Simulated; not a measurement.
# Nd2Fe2Si4, PBE +U: a self-consistent calculation at fixed positions

Program: an electronic-structure code (development build), plane waves with its own PAW datasets. The cell matches entry 1008443 of the Crystallography Open Database, at 1.014 times its volume per atom.

## Input

Lengths are in Å, energies in eV and positions fractional. Keys for the starting density, mixing and convergence are left out.

```yaml
crystal:
  lattice:
    - [2.04550912, 8.48745632, 0.0]
    - [2.04550912, -8.48745632, 0.0]
    - [0.0, 0.0, -4.01466329]
  atoms:
    - { symbol: Nd, position: [0.1035, 0.8965, 0.75], spin: 3.0 }
    - { symbol: Nd, position: [0.8965, 0.1035, 0.25], spin: 3.0 }
    - { symbol: Fe, position: [0.7503, 0.2497, 0.75], spin: 4.0 }
    - { symbol: Fe, position: [0.2497, 0.7503, 0.25], spin: 4.0 }
    - { symbol: Si, position: [0.461, 0.539, 0.75] }
    - { symbol: Si, position: [0.539, 0.461, 0.25] }
    - { symbol: Si, position: [0.319, 0.681, 0.75] }
    - { symbol: Si, position: [0.681, 0.319, 0.25] }
kpoints:
  mp_grid: { grid: [5, 5, 5], shift: [0.0, 0.0, 0.5] }
magnetization:
  spin_polarized: true
scf:
  occupations: { method: fermi_dirac }
hamiltonian:
  pseudopotentials: { kind: paw }
  xc: pbe
  hubbard:
    projectors: all-electron-ortho-atomic
    sites: [{ species: Fe, l: d, u: 5.1, j: 0.68 }]
basis:
  ecutwfc: 420
```

## Result

- Free energy: -26165.6769 eV per cell, -3270.7096 eV per atom (its zero depends on the PAW datasets)
- Energy extrapolated to zero smearing: -26165.5575 eV per cell
- Valence electrons: 76
- k-points at the start of the run: 63 (the crystal's symmetry wasn't imposed)
- Spin: collinear
- Total spin moment of the cell: about 0.0 μB

Electrons near each atom are the smooth valence density's integral over a sphere (radii in Å: Nd 1.40, Fe 1.40, Si 1.40). The spheres may overlap, only waves up to 11 Å⁻¹ are summed, and the values aren't ionic charges. The spin moments are the program's own, from other spheres that don't overlap.

| Atom | Electrons | Spin moment, μB |
|---|---|---|
| Nd 1 | 11.63 | 3.17 |
| Nd 2 | 11.63 | -3.17 |
| Fe 3 | 15.91 | 2.50 |
| Fe 4 | 15.91 | -2.50 |
| Si 5 | 3.54 | 0.01 |
| Si 6 | 3.54 | -0.01 |
| Si 7 | 3.81 | -0.01 |
| Si 8 | 3.81 | 0.01 |

Long-wave Fourier components of the smooth valence density, as its integral over the cell times exp(-iG·r), in electrons:

| h k l | d, Å | Re | Im |
|---|---|---|---|
| 1 -1 0 | 8.488 | -22.2 | 0.00 |
| 2 -2 0 | 4.244 | 12.5 | 0.00 |
| 0 1 0 | 3.977 | 8.69 | 0.00 |
| 1 0 0 | 3.977 | 8.68 | 0.00 |
| 1 -1 1 | 3.629 | 11.3 | 0.00 |
| 1 -1 -1 | 3.629 | -11.3 | 0.00 |
| 1 -2 0 | 3.315 | -4.94 | 0.00 |
| 2 -1 0 | 3.315 | -4.94 | 0.00 |
| 2 -2 1 | 2.916 | 7.03 | 0.00 |
| 2 -2 -1 | 2.916 | -7.05 | 0.00 |
| 3 -3 0 | 2.829 | -29.0 | 0.00 |
| 0 1 1 | 2.825 | 12.7 | 0.00 |
| 0 1 -1 | 2.825 | -12.7 | 0.00 |
| 1 0 1 | 2.825 | -12.7 | 0.00 |

This state isn't known to be the ground state. An open f shell has many self-consistent states, and a run often ends in a higher one.
